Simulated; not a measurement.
# Tb4Mn4Si4, PBE: a self-consistent calculation at fixed positions

Program: an electronic-structure code (development build), plane waves with its own PAW datasets. The cell matches entry 1540847 of the Crystallography Open Database, at 0.978 times its volume per atom.

## Input

Lengths are in Å, energies in eV and positions fractional. Keys for the starting density, mixing and convergence are left out.

```yaml
crystal:
  lattice:
    - [3.9770865, 3.9770865, 0.0]
    - [0.0, 3.9770865, 7.07875741]
    - [3.9770865, 0.0, 7.07875741]
  atoms:
    - { symbol: Tb, position: [0.417, 0.083, 0.583], spin: -6.0 }
    - { symbol: Tb, position: [0.917, 0.583, 0.083], spin: -6.0 }
    - { symbol: Tb, position: [0.083, 0.917, 0.417], spin: -6.0 }
    - { symbol: Tb, position: [0.583, 0.417, 0.917], spin: -6.0 }
    - { symbol: Mn, position: [0.0, 0.0, 0.0], spin: 4.5 }
    - { symbol: Mn, position: [0.5, 0.5, 0.5], spin: 4.5 }
    - { symbol: Mn, position: [0.0, 0.5, 0.5], spin: 4.5 }
    - { symbol: Mn, position: [0.5, 0.0, 0.0], spin: 4.5 }
    - { symbol: Si, position: [0.142, 0.358, 0.858] }
    - { symbol: Si, position: [0.642, 0.858, 0.358] }
    - { symbol: Si, position: [0.358, 0.642, 0.142] }
    - { symbol: Si, position: [0.858, 0.142, 0.642] }
kpoints:
  mp_grid: { grid: [4, 4, 4], shift: [0.0, 0.5, 0.5] }
magnetization:
  spin_polarized: true
scf:
  occupations: { method: fermi_dirac }
hamiltonian:
  pseudopotentials: { kind: paw }
  xc: pbe
basis:
  ecutwfc: 420
```

## Result

- Free energy: -57920.1891 eV per cell, -4826.6824 eV per atom (its zero depends on the PAW datasets)
- Energy extrapolated to zero smearing: -57919.7306 eV per cell
- Valence electrons: 152
- k-points at the start of the run: 11
- Spin: collinear
- Total spin moment of the cell: about -16.2 μB

Electrons near each atom are the smooth valence density's integral over a sphere (radii in Å: Tb 1.40, Mn 1.40, Si 1.40). The spheres may overlap, only waves up to 11 Å⁻¹ are summed, and the values aren't ionic charges. The spin moments are the program's own, from other spheres that don't overlap.

| Atom | Electrons | Spin moment, μB |
|---|---|---|
| Tb 1 | 16.80 | -5.99 |
| Tb 2 | 16.80 | -5.99 |
| Tb 3 | 16.80 | -5.99 |
| Tb 4 | 16.80 | -5.99 |
| Mn 5 | 14.59 | 2.15 |
| Mn 6 | 14.59 | 2.15 |
| Mn 7 | 14.59 | 2.15 |
| Mn 8 | 14.59 | 2.15 |
| Si 9 | 3.56 | -0.06 |
| Si 10 | 3.56 | -0.06 |
| Si 11 | 3.56 | -0.06 |
| Si 12 | 3.56 | -0.06 |

Long-wave Fourier components of the smooth valence density, as its integral over the cell times exp(-iG·r), in electrons:

| h k l | d, Å | Re | Im |
|---|---|---|---|
| 0 1 1 | 7.079 | 24.3 | 0.00 |
| 0 2 2 | 3.539 | 13.9 | 0.00 |
| 1 0 -1 | 3.467 | 0.00 | 38.0 |
| 1 1 2 | 3.467 | 0.00 | 38.0 |
| 1 2 1 | 3.467 | 0.00 | -38.0 |
| 1 -1 0 | 3.467 | 0.00 | -38.0 |
| 0 1 -1 | 2.812 | -7.37 | 0.00 |
| 2 1 1 | 2.812 | -7.37 | 0.00 |
| 1 2 3 | 2.644 | 0.00 | -37.0 |
| 1 -1 -2 | 2.644 | 0.00 | -37.0 |
| 1 3 2 | 2.644 | 0.00 | 37.0 |
| 1 -2 -1 | 2.644 | 0.00 | 37.0 |
| 0 0 2 | 2.614 | 57.9 | 0.00 |
| 0 2 0 | 2.614 | 57.9 | 0.00 |

This state isn't known to be the ground state. An open f shell has many self-consistent states, and a run often ends in a higher one.
